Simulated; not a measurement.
# O7As2Si2, PBE: a self-consistent calculation at fixed positions

Program: an electronic-structure code (development build), plane waves with its own PAW datasets. The cell is a known structure type with other elements put in, then strained and with its atoms displaced. It was generated, and needn't be a real material.

## Input

Lengths are in Å, energies in eV and positions fractional. Keys for the starting density, mixing and convergence are left out.

```yaml
crystal:
  lattice:
    - [3.36539, 4.424652, 0.012719]
    - [3.404146, -4.454647, 0.018678]
    - [1.152254, -0.001966, -4.763342]
  atoms:
    - { symbol: O, position: [0.408571, 0.066686, 0.271393] }
    - { symbol: O, position: [0.941288, 0.592091, 0.665169] }
    - { symbol: O, position: [0.565749, 0.925366, 0.733102] }
    - { symbol: O, position: [0.057236, 0.367012, 0.329158] }
    - { symbol: As, position: [0.231089, 0.255589, 0.103339] }
    - { symbol: As, position: [0.784394, 0.786349, 0.91194] }
    - { symbol: O, position: [0.4255, 0.444035, 0.784109] }
    - { symbol: O, position: [0.596353, 0.59868, 0.230893] }
    - { symbol: O, position: [0.005981, 0.008887, 0.994311] }
    - { symbol: Si, position: [0.301267, 0.680967, 0.508968] }
    - { symbol: Si, position: [0.729127, 0.300694, 0.515173] }
kpoints:
  mp_grid: { grid: [4, 4, 4], shift: [0.5, 0.0, 0.5] }
magnetization:
  spin_polarized: false
scf:
  occupations: { method: gaussian, width: 0.2684 }
  lower_state_search: "off"
hamiltonian:
  pseudopotentials: { kind: paw }
  xc: pbe
basis:
  ecutwfc: 420
```

## Result

- Free energy: -14947.5286 eV per cell, -1358.8662 eV per atom (its zero depends on the PAW datasets)
- Energy extrapolated to zero smearing: -14947.4636 eV per cell
- Valence electrons: 80
- k-points at the start of the run: 32
- Spin: not polarised

Electrons near each atom are the smooth valence density's integral over a sphere (radii in Å: O 0.95, As 1.40, Si 1.40). The spheres may overlap, only waves up to 11 Å⁻¹ are summed, and the values aren't ionic charges.

| Atom | Electrons |
|---|---|
| O 1 | 5.61 |
| O 2 | 5.66 |
| O 3 | 5.62 |
| O 4 | 5.88 |
| As 5 | 15.87 |
| As 6 | 15.61 |
| O 7 | 5.69 |
| O 8 | 5.69 |
| O 9 | 5.92 |
| Si 10 | 3.21 |
| Si 11 | 3.35 |

Long-wave Fourier components of the smooth valence density, as its integral over the cell times exp(-iG·r), in electrons:

| h k l | d, Å | Re | Im |
|---|---|---|---|
| 0 1 0 | 5.313 | -1.81 | -0.20 |
| 1 0 0 | 5.268 | -0.37 | -0.34 |
| 0 0 1 | 4.769 | 16.3 | -0.60 |
| 1 -1 0 | 4.439 | 25.0 | 3.38 |
| 0 1 1 | 3.929 | -8.58 | 0.94 |
| 1 0 1 | 3.914 | -11.6 | 0.01 |
| 1 1 0 | 3.293 | -26.1 | -0.07 |
| 0 1 -1 | 3.261 | 24.7 | 0.18 |
| 1 -1 1 | 3.251 | 27.8 | -0.74 |
| 1 0 -1 | 3.249 | 17.4 | 0.24 |
| 1 -1 -1 | 3.247 | 27.7 | 3.36 |
| 1 1 1 | 3.060 | -20.1 | 6.04 |
| 1 -2 0 | 2.709 | -4.90 | -1.03 |
| 2 -1 0 | 2.691 | 2.59 | 0.17 |

This state isn't known to be the ground state.
